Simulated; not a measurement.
# Si4O8, r2SCAN: a self-consistent calculation at fixed positions

Program: an electronic-structure code (development build), plane waves with its own PAW datasets. The cell matches entry 9008110 of the Crystallography Open Database, at 0.966 times its volume per atom.

## Input

Lengths are in Å, energies in eV and positions fractional. Keys for the starting density, mixing and convergence are left out.

```yaml
crystal:
  lattice:
    - [4.92085611, 0.0, 0.0]
    - [0.0, 4.92085611, 0.0]
    - [0.0, 0.0, 6.86824191]
  atoms:
    - { symbol: Si, position: [0.30004, 0.30004, 0.0] }
    - { symbol: Si, position: [0.19996, 0.80004, 0.25] }
    - { symbol: Si, position: [0.69996, 0.69996, 0.5] }
    - { symbol: Si, position: [0.80004, 0.19996, 0.75] }
    - { symbol: O, position: [0.23976, 0.10324, 0.17844] }
    - { symbol: O, position: [0.39676, 0.73976, 0.42844] }
    - { symbol: O, position: [0.76024, 0.89676, 0.67844] }
    - { symbol: O, position: [0.60324, 0.26024, 0.92844] }
    - { symbol: O, position: [0.73976, 0.39676, 0.57156] }
    - { symbol: O, position: [0.89676, 0.76024, 0.32156] }
    - { symbol: O, position: [0.26024, 0.60324, 0.07156] }
    - { symbol: O, position: [0.10324, 0.23976, 0.82156] }
kpoints:
  mp_grid: { grid: [4, 4, 3], shift: [0.0, 0.0, 0.0] }
magnetization:
  spin_polarized: false
scf:
  occupations: { method: fermi_dirac }
  lower_state_search: "off"
hamiltonian:
  pseudopotentials: { kind: paw }
  xc: r2scan
basis:
  ecutwfc: 500
```

## Result

- Free energy: -7120.0804 eV per cell, -593.3400 eV per atom (its zero depends on the PAW datasets)
- Energy extrapolated to zero smearing: -7120.0804 eV per cell
- Valence electrons: 64
- k-points at the start of the run: 12
- Spin: not polarised

Electrons near each atom are the smooth valence density's integral over a sphere (radii in Å: Si 1.40, O 0.95). The spheres may overlap, only waves up to 11 Å⁻¹ are summed, and the values aren't ionic charges.

| Atom | Electrons |
|---|---|
| Si 1 | 7.90 |
| Si 2 | 7.90 |
| Si 3 | 7.90 |
| Si 4 | 7.90 |
| O 5 | 6.07 |
| O 6 | 6.07 |
| O 7 | 6.07 |
| O 8 | 6.07 |
| O 9 | 6.07 |
| O 10 | 6.07 |
| O 11 | 6.07 |
| O 12 | 6.07 |

Long-wave Fourier components of the smooth valence density, as its integral over the cell times exp(-iG·r), in electrons:

| h k l | d, Å | Re | Im |
|---|---|---|---|
| 0 1 1 | 4.000 | 14.0 | -14.0 |
| 0 1 -1 | 4.000 | -14.0 | -14.0 |
| 1 0 1 | 4.000 | -14.0 | -14.0 |
| 1 0 -1 | 4.000 | 14.0 | -14.0 |
| 1 1 0 | 3.480 | 2.45 | 0.00 |
| 1 -1 0 | 3.480 | 2.45 | 0.00 |
| 1 1 1 | 3.104 | 0.00 | 7.00 |
| 1 1 -1 | 3.104 | 0.00 | 7.00 |
| 1 -1 1 | 3.104 | -7.00 | 0.00 |
| 1 -1 -1 | 3.104 | 7.00 | 0.00 |
| 0 1 2 | 2.816 | -10.3 | 0.00 |
| 0 1 -2 | 2.816 | -10.3 | 0.00 |
| 1 0 2 | 2.816 | -10.3 | 0.00 |
| 1 0 -2 | 2.816 | -10.3 | 0.00 |

This state isn't known to be the ground state.
